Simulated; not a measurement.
# I6PdRb2, a composed functional: a self-consistent calculation at fixed positions

Program: an electronic-structure code (development build), plane waves with its own PAW datasets. The cell is strained, with displaced atoms. It was generated, and needn't be a real material.

## Input

Lengths are in Å, energies in eV and positions fractional. Keys for the starting density, mixing and convergence are left out.

```yaml
crystal:
  lattice:
    - [-0.033045, 5.594237, 5.595228]
    - [5.629018, -0.003298, 5.565481]
    - [5.658077, 5.593549, -0.032356]
  atoms:
    - { symbol: I, position: [0.770828, 0.232001, 0.230976] }
    - { symbol: I, position: [0.227052, 0.757379, 0.263012] }
    - { symbol: I, position: [0.23694, 0.755684, 0.779343] }
    - { symbol: I, position: [0.776317, 0.232164, 0.760725] }
    - { symbol: I, position: [0.243206, 0.224128, 0.767502] }
    - { symbol: I, position: [0.78026, 0.742755, 0.259379] }
    - { symbol: Pd, position: [0.002826, 0.004842, 0.004948] }
    - { symbol: Rb, position: [0.253135, 0.249577, 0.269904] }
    - { symbol: Rb, position: [0.781258, 0.71326, 0.757503] }
kpoints:
  mp_grid: { grid: [2, 2, 2], shift: [0, 0, 0] }
magnetization:
  spin_polarized: false
scf:
  occupations: { method: fermi_dirac, width: 0.0274 }
hamiltonian:
  pseudopotentials: { kind: paw }
  xc:
    exchange: hjs_pbesol
    correlation: pbesol
    exx: { coeff: 0.312, omega: 0.261 }
total_charge: -1
basis:
  ecutwfc: 420
```

## Result

The hybrid ran on the mesh above. Its free energy and density were then corrected to a 3×3×3 mesh, by adding the change that a PBEsol run showed between the two meshes.

- Free energy: -58199.6747 eV per cell, -6466.6305 eV per atom (its zero depends on the PAW datasets)
- Valence electrons: 139
- k-points at the start of the run: 8
- Spin: not polarised

Electrons near each atom are the smooth valence density's integral over a sphere (radii in Å: I 1.40, Pd 1.40, Rb 1.40). The spheres may overlap, only waves up to 11 Å⁻¹ are summed, and the values aren't ionic charges.

| Atom | Electrons |
|---|---|
| I 1 | 15.16 |
| I 2 | 15.14 |
| I 3 | 15.14 |
| I 4 | 15.15 |
| I 5 | 15.17 |
| I 6 | 15.14 |
| Pd 7 | 17.49 |
| Rb 8 | 7.45 |
| Rb 9 | 7.45 |

Long-wave Fourier components of the smooth valence density, as its integral over the cell times exp(-iG·r), in electrons:

| h k l | d, Å | Re | Im |
|---|---|---|---|
| 1 0 0 | 6.510 | 28.8 | -0.81 |
| 0 0 1 | 6.509 | 20.7 | -0.66 |
| 0 1 0 | 6.465 | 20.8 | -0.30 |
| 1 1 1 | 6.460 | 27.2 | -1.75 |
| 0 1 1 | 5.660 | 31.6 | -2.20 |
| 1 1 0 | 5.596 | 31.1 | -0.69 |
| 1 0 1 | 5.596 | 30.9 | -1.85 |
| 1 0 -1 | 4.002 | 0.51 | 1.05 |
| 1 -1 0 | 3.981 | 0.10 | -4.01 |
| 1 1 2 | 3.978 | 0.35 | -2.35 |
| 0 1 -1 | 3.958 | 0.16 | -3.33 |
| 1 2 1 | 3.958 | 0.64 | -3.28 |
| 2 1 1 | 3.956 | 1.30 | 0.15 |
| 1 -1 -1 | 3.417 | 10.3 | 1.08 |

This state isn't known to be the ground state.
